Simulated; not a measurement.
# La2Li5Na, a composed functional: a self-consistent calculation at fixed positions

Program: an electronic-structure code (development build), plane waves with its own PAW datasets. The cell is a known structure type with other elements put in, at an estimated volume. It was generated, and needn't be a real material.

## Input

Lengths are in Å, energies in eV and positions fractional. Keys for the starting density, mixing and convergence are left out.

```yaml
crystal:
  lattice:
    - [4.576678, 0.0, 0.0]
    - [0.0, 4.576678, 0.0]
    - [0.0, 0.0, 6.353099]
  atoms:
    - { symbol: La, position: [0.5, 0.5, 0.0] }
    - { symbol: Li, position: [0.5, 0.0, 0.25] }
    - { symbol: Li, position: [0.0, 0.5, 0.25] }
    - { symbol: Li, position: [0.5, 0.0, 0.75] }
    - { symbol: Li, position: [0.0, 0.5, 0.75] }
    - { symbol: La, position: [0.0, 0.0, 0.5] }
    - { symbol: Li, position: [0.0, 0.0, 0.0] }
    - { symbol: Na, position: [0.5, 0.5, 0.5] }
kpoints:
  mp_grid: { grid: [4, 4, 3], shift: [0.5, 0.5, 0.5] }
magnetization:
  spin_polarized: false
scf:
  occupations: { method: fermi_dirac, width: 0.0179 }
  lower_state_search: "off"
hamiltonian:
  pseudopotentials: { kind: paw }
  xc:
    exchange: { pbe: { weight: 1.0, kappa: 1.265, mu: 0.1293 } }
    correlation: pbe
basis:
  ecutwfc: 420
```

## Result

- Free energy: -14803.8670 eV per cell, -1850.4834 eV per atom (its zero depends on the PAW datasets)
- Energy extrapolated to zero smearing: -14803.8577 eV per cell
- Valence electrons: 46
- k-points at the start of the run: 6
- Spin: not polarised

Electrons near each atom are the smooth valence density's integral over a sphere (radii in Å: La 1.40, Li 1.40, Na 1.40). The spheres may overlap, only waves up to 11 Å⁻¹ are summed, and the values aren't ionic charges.

| Atom | Electrons |
|---|---|
| La 1 | 8.43 |
| Li 2 | 3.06 |
| Li 3 | 3.06 |
| Li 4 | 3.06 |
| Li 5 | 3.06 |
| La 6 | 8.45 |
| Li 7 | 2.89 |
| Na 8 | 8.66 |

Long-wave Fourier components of the smooth valence density, as its integral over the cell times exp(-iG·r), in electrons:

| h k l | d, Å | Re | Im |
|---|---|---|---|
| 0 0 1 | 6.353 | -5.58 | 0.00 |
| 0 1 0 | 4.577 | -5.27 | 0.00 |
| 1 0 0 | 4.577 | -5.27 | 0.00 |
| 0 1 1 | 3.713 | -1.57 | 0.00 |
| 0 1 -1 | 3.713 | -1.57 | 0.00 |
| 1 0 1 | 3.713 | -1.57 | 0.00 |
| 1 0 -1 | 3.713 | -1.57 | 0.00 |
| 1 1 0 | 3.236 | 9.98 | 0.00 |
| 1 -1 0 | 3.236 | 9.98 | 0.00 |
| 0 0 2 | 3.176 | 9.76 | 0.00 |
| 1 1 1 | 2.884 | -4.68 | 0.00 |
| 1 1 -1 | 2.884 | -4.68 | 0.00 |
| 1 -1 1 | 2.884 | -4.68 | 0.00 |
| 1 -1 -1 | 2.884 | -4.68 | 0.00 |

This state isn't known to be the ground state.
